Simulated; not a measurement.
# KF6RhRb2, a composed functional: a self-consistent calculation at fixed positions

Program: an electronic-structure code (development build), plane waves with its own PAW datasets. The cell is strained, with displaced atoms. It was generated, and needn't be a real material.

## Input

Lengths are in Å, energies in eV and positions fractional. Keys for the starting density, mixing and convergence are left out.

```yaml
crystal:
  lattice:
    - [-0.356664, 4.498831, 4.422622]
    - [4.254383, -0.111838, 4.177796]
    - [4.345665, 4.345287, -0.203119]
  atoms:
    - { symbol: K, position: [0.469811, 0.509307, 0.527346] }
    - { symbol: F, position: [0.804508, 0.202031, 0.247185] }
    - { symbol: F, position: [0.206029, 0.769287, 0.230252] }
    - { symbol: F, position: [0.241581, 0.789154, 0.740591] }
    - { symbol: F, position: [0.770576, 0.246018, 0.766184] }
    - { symbol: F, position: [0.226203, 0.217535, 0.773143] }
    - { symbol: F, position: [0.749419, 0.771757, 0.258404] }
    - { symbol: Rh, position: [0.000245, 0.006651, 0.013685] }
    - { symbol: Rb, position: [0.236786, 0.245022, 0.244276] }
    - { symbol: Rb, position: [0.762502, 0.72611, 0.782658] }
kpoints:
  mp_grid: { grid: [4, 4, 4], shift: [0.5, 0.0, 0.5] }
magnetization:
  spin_polarized: false
scf:
  occupations: { method: fermi_dirac }
  lower_state_search: "off"
hamiltonian:
  pseudopotentials: { kind: paw }
  xc:
    exchange: { pbe: { weight: 1.0, kappa: 1.194, mu: 0.2391 } }
    correlation: { pbe: { weight: 1.0, beta: 0.0887 } }
basis:
  ecutwfc: 420
```

## Result

- Free energy: -19384.2702 eV per cell, -1938.4270 eV per atom (its zero depends on the PAW datasets)
- Energy extrapolated to zero smearing: -19384.2701 eV per cell
- Valence electrons: 86
- k-points at the start of the run: 32
- Spin: not polarised

Electrons near each atom are the smooth valence density's integral over a sphere (radii in Å: K 1.40, F 0.96, Rh 1.40, Rb 1.40). The spheres may overlap, only waves up to 11 Å⁻¹ are summed, and the values aren't ionic charges.

| Atom | Electrons |
|---|---|
| K 1 | 8.04 |
| F 2 | 6.73 |
| F 3 | 6.75 |
| F 4 | 6.69 |
| F 5 | 6.69 |
| F 6 | 6.73 |
| F 7 | 6.68 |
| Rh 8 | 16.49 |
| Rb 9 | 7.46 |
| Rb 10 | 7.46 |

Long-wave Fourier components of the smooth valence density, as its integral over the cell times exp(-iG·r), in electrons:

| h k l | d, Å | Re | Im |
|---|---|---|---|
| 1 0 0 | 5.428 | 14.5 | -1.43 |
| 0 0 1 | 5.190 | 10.4 | -0.13 |
| 0 1 0 | 5.043 | 12.8 | -0.08 |
| 1 1 1 | 4.879 | 11.3 | -1.28 |
| 1 0 1 | 4.472 | 21.2 | -2.69 |
| 0 1 1 | 4.455 | 20.7 | -5.40 |
| 1 1 0 | 4.385 | 20.7 | -3.35 |
| 1 0 -1 | 3.295 | 14.7 | 4.50 |
| 1 -1 0 | 3.253 | 15.9 | 1.89 |
| 2 1 1 | 3.139 | 14.5 | -5.08 |
| 0 1 -1 | 3.123 | 13.4 | 1.66 |
| 1 1 2 | 3.068 | 13.2 | -5.03 |
| 1 2 1 | 2.979 | 13.7 | -1.50 |
| 1 -1 -1 | 2.810 | 2.05 | 0.44 |

This state isn't known to be the ground state.
